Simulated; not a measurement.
# Sn2Lu2Ag2, PBE: a self-consistent calculation at fixed positions

Program: an electronic-structure code (development build), plane waves with its own PAW datasets. The cell is strained, with displaced atoms. It was generated, and needn't be a real material.

## Input

Lengths are in Å, energies in eV and positions fractional. Keys for the starting density, mixing and convergence are left out.

```yaml
crystal:
  lattice:
    - [4.541761, -2.2e-05, 0.002043]
    - [-2.270899, 3.933516, -0.003185]
    - [0.003187, -0.003898, 7.093431]
  atoms:
    - { symbol: Sn, position: [0.306511, 0.653181, 0.286392] }
    - { symbol: Sn, position: [0.674977, 0.341941, 0.766645] }
    - { symbol: Lu, position: [0.038567, 0.009632, 0.011787] }
    - { symbol: Lu, position: [0.014686, 0.998369, 0.49787] }
    - { symbol: Ag, position: [0.323856, 0.636745, 0.67643] }
    - { symbol: Ag, position: [0.662273, 0.338645, 0.195039] }
kpoints:
  mp_grid: { grid: [5, 5, 3], shift: [0.0, 0.0, 0.5] }
magnetization:
  spin_polarized: false
scf:
  occupations: { method: fermi_dirac }
  lower_state_search: "off"
hamiltonian:
  pseudopotentials: { kind: paw }
  xc: pbe
basis:
  ecutwfc: 420
```

## Result

- Free energy: -56696.6933 eV per cell, -9449.4489 eV per atom (its zero depends on the PAW datasets)
- Energy extrapolated to zero smearing: -56696.6743 eV per cell
- Valence electrons: 116
- k-points at the start of the run: 38
- Spin: not polarised

Electrons near each atom are the smooth valence density's integral over a sphere (radii in Å: Sn 1.40, Lu 1.40, Ag 1.40). The spheres may overlap, only waves up to 11 Å⁻¹ are summed, and the values aren't ionic charges.

| Atom | Electrons |
|---|---|
| Sn 1 | 12.57 |
| Sn 2 | 12.50 |
| Lu 3 | 22.88 |
| Lu 4 | 22.95 |
| Ag 5 | 18.38 |
| Ag 6 | 18.33 |

Long-wave Fourier components of the smooth valence density, as the integral over the cell of the density times exp(-iG·r), in electrons:

| h k l | d, Å | Re | Im |
|---|---|---|---|
| 0 0 1 | 7.093 | -3.48 | -2.55 |
| 0 1 0 | 3.933 | 10.5 | -2.53 |
| 1 -1 0 | 3.933 | 15.8 | -5.62 |
| 1 0 0 | 3.933 | 16.2 | -7.63 |
| 0 0 2 | 3.547 | 0.45 | -16.4 |
| 1 -1 1 | 3.442 | -7.41 | -13.9 |
| 0 1 -1 | 3.442 | 7.66 | -9.76 |
| 1 0 1 | 3.440 | 5.35 | 8.26 |
| 1 0 -1 | 3.439 | -5.28 | 10.9 |
| 0 1 1 | 3.438 | -3.43 | -15.1 |
| 1 -1 -1 | 3.438 | 8.85 | -13.9 |
| 1 -1 2 | 2.636 | 44.9 | 0.12 |
| 0 1 -2 | 2.635 | 48.7 | -3.10 |
| 1 0 2 | 2.634 | 43.1 | -2.59 |

This state isn't known to be the ground state.
